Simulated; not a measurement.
# Hg4I4, r2SCAN: a self-consistent calculation at fixed positions

Program: an electronic-structure code (development build), plane waves with its own PAW datasets. The cell is strained, with displaced atoms. It was generated, and needn't be a real material.

## Input

Lengths are in Å, energies in eV and positions fractional. Keys for the starting density, mixing and convergence are left out.

```yaml
crystal:
  lattice:
    - [4.921927, -0.013784, 0.005988]
    - [-0.013784, 4.936593, 0.002854]
    - [0.01413, 0.006735, 11.596563]
  atoms:
    - { symbol: Hg, position: [0.025408, 0.055449, 0.148078] }
    - { symbol: Hg, position: [0.473235, 0.428429, 0.616332] }
    - { symbol: Hg, position: [0.490196, 0.457924, 0.413729] }
    - { symbol: Hg, position: [0.001722, 0.010957, 0.850804] }
    - { symbol: I, position: [0.018105, 0.010144, 0.359971] }
    - { symbol: I, position: [0.488696, 0.428774, 0.823183] }
    - { symbol: I, position: [0.4671, 0.489122, 0.159044] }
    - { symbol: I, position: [0.024171, 0.960406, 0.65314] }
kpoints:
  mp_grid: { grid: [4, 4, 2], shift: [0.0, 0.5, 0.0] }
magnetization:
  spin_polarized: false
scf:
  occupations: { method: fermi_dirac, width: 0.0702 }
  lower_state_search: "off"
hamiltonian:
  pseudopotentials: { kind: paw }
  xc: r2scan
basis:
  ecutwfc: 500
```

## Result

- Free energy: -85421.8135 eV per cell, -10677.7267 eV per atom (its zero depends on the PAW datasets)
- Energy extrapolated to zero smearing: -85421.8134 eV per cell
- Valence electrons: 148
- k-points at the start of the run: 16
- Spin: not polarised

Electrons near each atom are the smooth valence density's integral over a sphere (radii in Å: Hg 1.40, I 1.40). The spheres may overlap, only waves up to 11 Å⁻¹ are summed, and the values aren't ionic charges.

| Atom | Electrons |
|---|---|
| Hg 1 | 18.57 |
| Hg 2 | 18.90 |
| Hg 3 | 18.67 |
| Hg 4 | 18.74 |
| I 5 | 15.21 |
| I 6 | 15.26 |
| I 7 | 15.07 |
| I 8 | 15.35 |

Long-wave Fourier components of the smooth valence density, as the integral over the cell of the density times exp(-iG·r), in electrons:

| h k l | d, Å | Re | Im |
|---|---|---|---|
| 0 0 1 | 11.597 | -11.5 | 4.66 |
| 0 0 2 | 5.798 | -22.6 | -3.05 |
| 0 1 0 | 4.936 | 2.17 | -22.6 |
| 1 0 0 | 4.922 | 0.18 | -13.9 |
| 0 1 1 | 4.544 | 14.3 | 0.44 |
| 0 1 -1 | 4.540 | 14.3 | 0.57 |
| 1 0 1 | 4.535 | 14.1 | -0.95 |
| 1 0 -1 | 4.527 | 17.2 | 3.81 |
| 0 0 3 | 3.865 | -20.0 | -9.93 |
| 0 1 2 | 3.761 | -10.9 | 6.35 |
| 1 0 2 | 3.757 | -16.7 | 5.79 |
| 0 1 -2 | 3.757 | -11.2 | -2.69 |
| 1 0 -2 | 3.748 | -5.46 | -0.84 |
| 1 -1 0 | 3.495 | 98.4 | -10.9 |

This state isn't known to be the ground state.
